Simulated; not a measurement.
# O8Mo2Cu2, r2SCAN: a self-consistent calculation at fixed positions

Program: an electronic-structure code (development build), plane waves with its own PAW datasets. The cell is strained, with displaced atoms. It was generated, and needn't be a real material.

## Input

Lengths are in Å, energies in eV and positions fractional. Keys for the starting density, mixing and convergence are left out.

```yaml
crystal:
  lattice:
    - [4.742417, -0.005258, -0.039104]
    - [-0.22269, 4.849534, -0.105211]
    - [-0.967909, -0.061678, 5.937574]
  atoms:
    - { symbol: O, position: [0.77839, 0.579934, 0.393214] }
    - { symbol: O, position: [0.220777, 0.444973, 0.622565] }
    - { symbol: Mo, position: [0.048094, 0.261557, 0.34827] }
    - { symbol: Mo, position: [0.957189, 0.728068, 0.684972] }
    - { symbol: O, position: [0.20827, 0.962824, 0.413159] }
    - { symbol: O, position: [0.781122, 0.050326, 0.572415] }
    - { symbol: Cu, position: [0.48009, 0.230249, 0.844627] }
    - { symbol: Cu, position: [0.500768, 0.75269, 0.1576] }
    - { symbol: O, position: [0.23957, 0.428748, 0.143251] }
    - { symbol: O, position: [0.737421, 0.571527, 0.85165] }
    - { symbol: O, position: [0.709027, 0.088493, 0.106342] }
    - { symbol: O, position: [0.261008, 0.903317, 0.883759] }
kpoints:
  mp_grid: { grid: [4, 4, 3], shift: [0.5, 0.5, 0.0] }
magnetization:
  spin_polarized: false
scf:
  occupations: { method: fermi_dirac, width: 0.1197 }
  lower_state_search: "off"
hamiltonian:
  pseudopotentials: { kind: paw }
  xc: r2scan
basis:
  ecutwfc: 500
```

## Result

- Free energy: -27743.7606 eV per cell, -2311.9800 eV per atom (its zero depends on the PAW datasets)
- Energy extrapolated to zero smearing: -27743.6641 eV per cell
- Valence electrons: 114
- k-points at the start of the run: 24
- Spin: not polarised

Electrons near each atom are the smooth valence density's integral over a sphere (radii in Å: O 0.95, Mo 1.40, Cu 1.40). The spheres may overlap, only waves up to 11 Å⁻¹ are summed, and the values aren't ionic charges.

| Atom | Electrons |
|---|---|
| O 1 | 5.78 |
| O 2 | 5.83 |
| Mo 3 | 13.80 |
| Mo 4 | 13.88 |
| O 5 | 5.81 |
| O 6 | 5.68 |
| Cu 7 | 18.93 |
| Cu 8 | 18.84 |
| O 9 | 5.70 |
| O 10 | 5.78 |
| O 11 | 5.65 |
| O 12 | 5.76 |

Long-wave Fourier components of the smooth valence density, as the integral over the cell of the density times exp(-iG·r), in electrons:

| h k l | d, Å | Re | Im |
|---|---|---|---|
| 0 0 1 | 5.927 | 5.28 | 1.34 |
| 0 1 0 | 4.848 | 0.08 | 0.60 |
| 1 0 0 | 4.668 | -10.8 | -2.31 |
| 1 0 -1 | 4.015 | -28.5 | -2.24 |
| 0 1 -1 | 3.814 | -5.94 | 1.42 |
| 0 1 1 | 3.694 | 8.95 | 1.12 |
| 1 -1 0 | 3.453 | 2.48 | -0.11 |
| 1 0 1 | 3.397 | -31.1 | -0.20 |
| 1 1 0 | 3.279 | -11.2 | 0.05 |
| 1 -1 -1 | 3.127 | -43.3 | -1.02 |
| 1 1 -1 | 3.059 | 34.0 | 3.48 |
| 0 0 2 | 2.963 | -13.4 | 2.05 |
| 1 -1 1 | 2.858 | 31.3 | -1.69 |
| 1 0 -2 | 2.720 | 1.37 | 0.04 |

This state isn't known to be the ground state.
